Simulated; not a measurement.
# Ca2O10CsTa3, PBE: a self-consistent calculation at fixed positions

Program: an electronic-structure code (development build), plane waves with its own PAW datasets. The cell is a known structure type with other elements put in, then strained and with its atoms displaced. It was generated, and needn't be a real material.

## Input

Lengths are in Å, energies in eV and positions fractional. Keys for the starting density, mixing and convergence are left out.

```yaml
crystal:
  lattice:
    - [4.000899, -0.093227, 0.050282]
    - [-0.093227, 4.089157, -0.030367]
    - [0.196106, -0.118434, 14.86907]
  atoms:
    - { symbol: Ca, position: [0.504888, 0.499269, 0.145427] }
    - { symbol: Ca, position: [0.50142, 0.500661, 0.854473] }
    - { symbol: O, position: [0.002113, 0.996809, 0.404891] }
    - { symbol: O, position: [0.000612, 0.997606, 0.593762] }
    - { symbol: O, position: [0.996599, 0.502599, 0.2617] }
    - { symbol: O, position: [0.509091, 0.005049, 0.261733] }
    - { symbol: O, position: [0.003866, 0.495336, 0.736968] }
    - { symbol: O, position: [0.499777, 0.004088, 0.735993] }
    - { symbol: O, position: [0.987782, 0.498055, 0.999195] }
    - { symbol: O, position: [0.491209, 0.988939, 0.99957] }
    - { symbol: O, position: [0.009554, 0.005839, 0.12125] }
    - { symbol: O, position: [0.002071, 0.997784, 0.87884] }
    - { symbol: Cs, position: [0.503295, 0.500629, 0.49832] }
    - { symbol: Ta, position: [0.011137, 0.000539, 0.999874] }
    - { symbol: Ta, position: [0.99957, 0.000302, 0.284398] }
    - { symbol: Ta, position: [0.00304, 0.99866, 0.716564] }
kpoints:
  mp_grid: { grid: [5, 5, 2], shift: [0.5, 0.5, 0.0] }
magnetization:
  spin_polarized: false
scf:
  occupations: { method: fermi_dirac, width: 0.0241 }
  lower_state_search: "off"
hamiltonian:
  pseudopotentials: { kind: paw }
  xc: pbe
basis:
  ecutwfc: 420
```

## Result

- Free energy: -44795.4095 eV per cell, -2799.7131 eV per atom (its zero depends on the PAW datasets)
- Energy extrapolated to zero smearing: -44795.4095 eV per cell
- Valence electrons: 128
- k-points at the start of the run: 26
- Spin: not polarised

Electrons near each atom are the smooth valence density's integral over a sphere (radii in Å: Ca 1.40, O 0.95, Cs 1.40, Ta 1.40). The spheres may overlap, only waves up to 11 Å⁻¹ are summed, and the values aren't ionic charges.

| Atom | Electrons |
|---|---|
| Ca 1 | 8.28 |
| Ca 2 | 8.28 |
| O 3 | 5.71 |
| O 4 | 5.68 |
| O 5 | 5.72 |
| O 6 | 5.75 |
| O 7 | 5.72 |
| O 8 | 5.75 |
| O 9 | 5.74 |
| O 10 | 5.79 |
| O 11 | 5.82 |
| O 12 | 5.82 |
| Cs 13 | 6.70 |
| Ta 14 | 12.52 |
| Ta 15 | 11.79 |
| Ta 16 | 11.72 |

Long-wave Fourier components of the smooth valence density, as its integral over the cell times exp(-iG·r), in electrons:

| h k l | d, Å | Re | Im |
|---|---|---|---|
| 0 0 1 | 14.864 | 19.2 | -0.07 |
| 0 0 2 | 7.432 | -12.7 | 0.14 |
| 0 0 3 | 4.955 | 12.4 | -0.01 |
| 0 1 0 | 4.085 | 27.9 | 0.04 |
| 1 0 0 | 3.997 | 27.6 | -0.44 |
| 0 1 -1 | 3.954 | 0.14 | 0.02 |
| 0 1 1 | 3.925 | -0.05 | 0.05 |
| 1 0 1 | 3.884 | 0.69 | -0.56 |
| 1 0 -1 | 3.836 | -0.63 | -0.62 |
| 0 0 4 | 3.716 | 23.1 | 0.55 |
| 0 1 -2 | 3.602 | -2.47 | 0.68 |
| 0 1 2 | 3.558 | -3.08 | 0.60 |
| 1 0 2 | 3.558 | -2.98 | -0.49 |
| 1 0 -2 | 3.484 | -2.44 | -0.74 |

This state isn't known to be the ground state.
